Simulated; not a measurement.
# Ti4Zr6Sb6, PBE: a self-consistent calculation at fixed positions

Program: an electronic-structure code (development build), plane waves with its own PAW datasets. The cell is a known structure type with other elements put in, then strained and with its atoms displaced. It was generated, and needn't be a real material.

## Input

Lengths are in Å, energies in eV and positions fractional. Keys for the starting density, mixing and convergence are left out.

```yaml
crystal:
  lattice:
    - [8.395577, 0.047338, -0.118733]
    - [-4.156793, 7.469028, -0.00236]
    - [-0.082579, -0.049572, 5.715461]
  atoms:
    - { symbol: Ti, position: [0.346145, 0.68705, 0.051626] }
    - { symbol: Ti, position: [0.655094, 0.332564, 0.53358] }
    - { symbol: Ti, position: [0.678626, 0.348502, 0.016352] }
    - { symbol: Ti, position: [0.3308, 0.655764, 0.489399] }
    - { symbol: Zr, position: [0.255811, 0.014091, 0.242403] }
    - { symbol: Zr, position: [0.24834, 0.234084, 0.742201] }
    - { symbol: Zr, position: [0.009783, 0.224737, 0.257916] }
    - { symbol: Zr, position: [0.783965, 0.024288, 0.725541] }
    - { symbol: Zr, position: [0.743651, 0.756365, 0.235179] }
    - { symbol: Zr, position: [0.031631, 0.769955, 0.77247] }
    - { symbol: Sb, position: [0.609421, 0.9882, 0.274644] }
    - { symbol: Sb, position: [0.624991, 0.601052, 0.729012] }
    - { symbol: Sb, position: [0.984734, 0.58641, 0.282095] }
    - { symbol: Sb, position: [0.349495, 0.978353, 0.766765] }
    - { symbol: Sb, position: [0.378051, 0.387864, 0.215489] }
    - { symbol: Sb, position: [0.990982, 0.360161, 0.818921] }
kpoints:
  mp_grid: { grid: [3, 3, 3], shift: [0.5, 0.0, 0.0] }
magnetization:
  spin_polarized: false
scf:
  occupations: { method: fermi_dirac }
  lower_state_search: "off"
hamiltonian:
  pseudopotentials: { kind: paw }
  xc: pbe
basis:
  ecutwfc: 420
```

## Result

- Free energy: -74014.0622 eV per cell, -4625.8789 eV per atom (its zero depends on the PAW datasets)
- Energy extrapolated to zero smearing: -74013.7910 eV per cell
- Valence electrons: 210
- k-points at the start of the run: 14
- Spin: not polarised

Electrons near each atom are the smooth valence density's integral over a sphere (radii in Å: Ti 1.40, Zr 1.40, Sb 1.40). The spheres may overlap, only waves up to 11 Å⁻¹ are summed, and the values aren't ionic charges.

| Atom | Electrons |
|---|---|
| Ti 1 | 10.89 |
| Ti 2 | 10.79 |
| Ti 3 | 10.81 |
| Ti 4 | 10.80 |
| Zr 5 | 9.96 |
| Zr 6 | 10.04 |
| Zr 7 | 10.04 |
| Zr 8 | 10.03 |
| Zr 9 | 9.97 |
| Zr 10 | 10.15 |
| Sb 11 | 13.35 |
| Sb 12 | 13.27 |
| Sb 13 | 13.25 |
| Sb 14 | 13.52 |
| Sb 15 | 13.36 |
| Sb 16 | 13.38 |

Long-wave Fourier components of the smooth valence density, as its integral over the cell times exp(-iG·r), in electrons:

| h k l | d, Å | Re | Im |
|---|---|---|---|
| 0 1 0 | 7.492 | -11.2 | -3.02 |
| 1 0 0 | 7.356 | -10.7 | -2.76 |
| 1 -1 0 | 7.289 | -9.53 | -0.59 |
| 0 0 1 | 5.713 | 3.17 | -3.65 |
| 1 0 -1 | 4.586 | 4.83 | -8.99 |
| 0 1 -1 | 4.580 | -6.36 | -7.23 |
| 1 -1 -1 | 4.533 | -10.5 | -2.32 |
| 0 1 1 | 4.507 | 1.85 | -0.08 |
| 1 -1 1 | 4.461 | 8.59 | 0.64 |
| 1 0 1 | 4.441 | 2.23 | 1.11 |
| 1 1 0 | 4.312 | -3.18 | -11.5 |
| 1 -2 0 | 4.272 | -8.90 | 6.87 |
| 2 -1 0 | 4.196 | -12.3 | 3.06 |
| 0 2 0 | 3.746 | -2.78 | 2.22 |

This state isn't known to be the ground state.
